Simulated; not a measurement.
# Zn2Ag2F6, a composed functional: a self-consistent calculation at fixed positions

Program: an electronic-structure code (development build), plane waves with its own PAW datasets. The cell is strained, with displaced atoms. It was generated, and needn't be a real material.

## Input

Lengths are in Å, energies in eV and positions fractional. Keys for the starting density, mixing and convergence are left out.

```yaml
crystal:
  lattice:
    - [7.811826, 0.005998, -0.008845]
    - [0.002999, 3.873466, 0.013943]
    - [-0.004422, 0.013943, 3.914598]
  atoms:
    - { symbol: Zn, position: [0.240728, 0.517239, 0.519867] }
    - { symbol: Zn, position: [0.786775, 0.513126, 0.491515] }
    - { symbol: Ag, position: [0.010306, 0.956294, 0.984175] }
    - { symbol: Ag, position: [0.52925, 0.05274, 0.989473] }
    - { symbol: F, position: [0.269856, 0.4514, 0.018261] }
    - { symbol: F, position: [0.709147, 0.474003, 0.97411] }
    - { symbol: F, position: [0.981737, 0.556306, 0.480556] }
    - { symbol: F, position: [0.487902, 0.494226, 0.487589] }
    - { symbol: F, position: [0.213938, 0.952945, 0.540564] }
    - { symbol: F, position: [0.72488, 0.000675, 0.529592] }
kpoints:
  mp_grid: { grid: [3, 5, 5], shift: [0.5, 0.5, 0.5] }
magnetization:
  spin_polarized: false
scf:
  occupations: { method: fermi_dirac }
  lower_state_search: "off"
hamiltonian:
  pseudopotentials: { kind: paw }
  xc: { exchange: r2scan, correlation: pbesol }
basis:
  ecutwfc: 500
```

## Result

- Free energy: -26753.5333 eV per cell, -2675.3533 eV per atom (its zero depends on the PAW datasets)
- Energy extrapolated to zero smearing: -26753.5326 eV per cell
- Valence electrons: 104
- k-points at the start of the run: 38
- Spin: not polarised

Electrons near each atom are the smooth valence density's integral over a sphere (radii in Å: Zn 1.40, Ag 1.40, F 0.96). The spheres may overlap, only waves up to 11 Å⁻¹ are summed, and the values aren't ionic charges.

| Atom | Electrons |
|---|---|
| Zn 1 | 12.44 |
| Zn 2 | 13.20 |
| Ag 3 | 17.78 |
| Ag 4 | 17.86 |
| F 5 | 6.77 |
| F 6 | 6.78 |
| F 7 | 7.00 |
| F 8 | 6.76 |
| F 9 | 6.85 |
| F 10 | 6.78 |

Long-wave Fourier components of the smooth valence density, as its integral over the cell times exp(-iG·r), in electrons:

| h k l | d, Å | Re | Im |
|---|---|---|---|
| 1 0 0 | 7.812 | 1.11 | 2.00 |
| 0 0 1 | 3.914 | -1.36 | 4.85 |
| 2 0 0 | 3.906 | 0.00 | -7.84 |
| 0 1 0 | 3.873 | -2.41 | 1.81 |
| 1 0 -1 | 3.503 | -5.27 | 1.06 |
| 1 0 1 | 3.497 | -4.61 | 1.44 |
| 1 1 0 | 3.472 | 2.68 | 13.4 |
| 1 -1 0 | 3.468 | -1.17 | -9.64 |
| 2 0 -1 | 2.768 | 25.3 | -5.93 |
| 0 1 1 | 2.763 | 28.3 | -3.38 |
| 2 0 1 | 2.762 | 30.0 | -9.93 |
| 2 1 0 | 2.752 | 26.0 | -12.0 |
| 2 -1 0 | 2.748 | 27.7 | -13.3 |
| 0 1 -1 | 2.744 | 28.9 | -11.9 |

This state isn't known to be the ground state.
